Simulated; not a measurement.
# K2Sn2Sb2, BLYP: a self-consistent calculation at fixed positions

Program: an electronic-structure code (development build), plane waves with its own PAW datasets. The cell matches entry 1008470 of the Crystallography Open Database, at 1.004 times its volume per atom.

## Input

Lengths are in Å, energies in eV and positions fractional. Keys for the starting density, mixing and convergence are left out.

```yaml
crystal:
  lattice:
    - [2.177621, 3.771749, 0.0]
    - [-2.177621, 3.771749, 0.0]
    - [0.0, 0.0, 13.156835]
  atoms:
    - { symbol: K, position: [0.3333, 0.3334, 0.7018] }
    - { symbol: K, position: [0.6666, 0.6667, 0.2018] }
    - { symbol: Sn, position: [0.0, 0.0, 0.0] }
    - { symbol: Sn, position: [0.0, 0.0, 0.5] }
    - { symbol: Sb, position: [0.3333, 0.3334, 0.3923] }
    - { symbol: Sb, position: [0.6666, 0.6667, 0.8923] }
kpoints:
  mp_grid: { grid: [5, 5, 2], shift: [0.0, 0.0, 0.0] }
magnetization:
  spin_polarized: false
scf:
  occupations: { method: fermi_dirac }
  lower_state_search: "off"
hamiltonian:
  pseudopotentials: { kind: paw }
  xc: blyp
basis:
  ecutwfc: 420
```

## Result

- Free energy: -28172.9213 eV per cell, -4695.4869 eV per atom (its zero depends on the PAW datasets)
- Energy extrapolated to zero smearing: -28172.9186 eV per cell
- Valence electrons: 76
- k-points at the start of the run: 18
- Spin: not polarised

Electrons near each atom are the smooth valence density's integral over a sphere (radii in Å: K 1.40, Sn 1.40, Sb 1.40). The spheres may overlap, only waves up to 11 Å⁻¹ are summed, and the values aren't ionic charges.

| Atom | Electrons |
|---|---|
| K 1 | 7.83 |
| K 2 | 7.83 |
| Sn 3 | 12.26 |
| Sn 4 | 12.26 |
| Sb 5 | 13.20 |
| Sb 6 | 13.20 |

Long-wave Fourier components of the smooth valence density, as its integral over the cell times exp(-iG·r), in electrons:

| h k l | d, Å | Re | Im |
|---|---|---|---|
| 0 0 2 | 6.578 | 17.6 | 17.1 |
| 0 1 0 | 3.772 | 2.93 | 0.01 |
| 1 0 0 | 3.772 | 2.93 | -0.01 |
| 1 1 0 | 3.772 | 2.94 | 0.00 |
| 0 1 1 | 3.626 | -1.54 | 17.0 |
| 0 1 -1 | 3.626 | 1.55 | 17.0 |
| 1 0 1 | 3.626 | -1.55 | 17.0 |
| 1 0 -1 | 3.626 | 1.54 | 17.0 |
| 1 1 1 | 3.626 | 1.55 | -17.0 |
| 1 1 -1 | 3.626 | -1.55 | -17.0 |
| 0 0 4 | 3.289 | 3.96 | 17.9 |
| 0 1 2 | 3.272 | 20.0 | -6.39 |
| 0 1 -2 | 3.272 | 20.0 | 6.39 |
| 1 0 2 | 3.272 | 20.0 | -6.39 |

This state isn't known to be the ground state.
